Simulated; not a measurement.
# Au2Ti2, a composed functional: a self-consistent calculation at fixed positions

Program: an electronic-structure code (development build), plane waves with its own PAW datasets. The cell is a known structure type with other elements put in, at an estimated volume. It was generated, and needn't be a real material.

## Input

Lengths are in Å, energies in eV and positions fractional. Keys for the starting density, mixing and convergence are left out.

```yaml
crystal:
  lattice:
    - [4.798288, 0.0, 0.0]
    - [0.0, 5.803057, 0.0]
    - [0.029056, 0.0, 5.044272]
  atoms:
    - { symbol: Au, position: [0.0, 0.182, 0.25] }
    - { symbol: Au, position: [0.0, 0.818, 0.75] }
    - { symbol: Ti, position: [0.5, 0.68, 0.25] }
    - { symbol: Ti, position: [0.5, 0.32, 0.75] }
kpoints:
  mp_grid: { grid: [2, 2, 2], shift: [0, 0, 0] }
magnetization:
  spin_polarized: false
scf:
  occupations: { method: cold, width: 0.0128 }
hamiltonian:
  pseudopotentials: { kind: paw }
  xc: { exchange: pbe, correlation: pbe, exx: { coeff: 0.307 } }
basis:
  ecutwfc: 420
```

## Result

The hybrid ran on the mesh above. Its free energy and density were then corrected to a 4×3×4 mesh, by adding the change that a PBE run showed between the two meshes.

- Free energy: -31290.0658 eV per cell, -7822.5165 eV per atom (its zero depends on the PAW datasets)
- Valence electrons: 62
- k-points at the start of the run: 8
- Spin: not polarised

Electrons near each atom are the smooth valence density's integral over a sphere (radii in Å: Au 1.40, Ti 1.40). The spheres may overlap, only waves up to 11 Å⁻¹ are summed, and the values aren't ionic charges.

| Atom | Electrons |
|---|---|
| Au 1 | 17.59 |
| Au 2 | 17.59 |
| Ti 3 | 10.13 |
| Ti 4 | 10.13 |

Long-wave Fourier components of the smooth valence density, as its integral over the cell times exp(-iG·r), in electrons:

| h k l | d, Å | Re | Im |
|---|---|---|---|
| 0 1 0 | 5.803 | 5.07 | 0.00 |
| 1 0 0 | 4.798 | 12.5 | 0.00 |
| 0 1 1 | 3.807 | -10.6 | 0.00 |
| 0 1 -1 | 3.807 | 10.6 | 0.00 |
| 1 1 0 | 3.698 | 18.5 | 0.00 |
| 1 -1 0 | 3.698 | 18.5 | 0.00 |
| 1 1 1 | 2.989 | -34.0 | 0.00 |
| 1 -1 1 | 2.989 | 34.0 | 0.00 |
| 1 1 -1 | 2.976 | 33.9 | 0.00 |
| 1 -1 -1 | 2.976 | -33.9 | 0.00 |
| 0 2 0 | 2.901 | -23.5 | 0.00 |
| 0 0 2 | 2.522 | -31.6 | 0.00 |
| 0 2 1 | 2.515 | -24.3 | 0.00 |
| 0 2 -1 | 2.515 | 24.3 | 0.00 |

A later search on this cell and these settings reached a state 264 meV per atom lower, so the state above isn't the ground state.
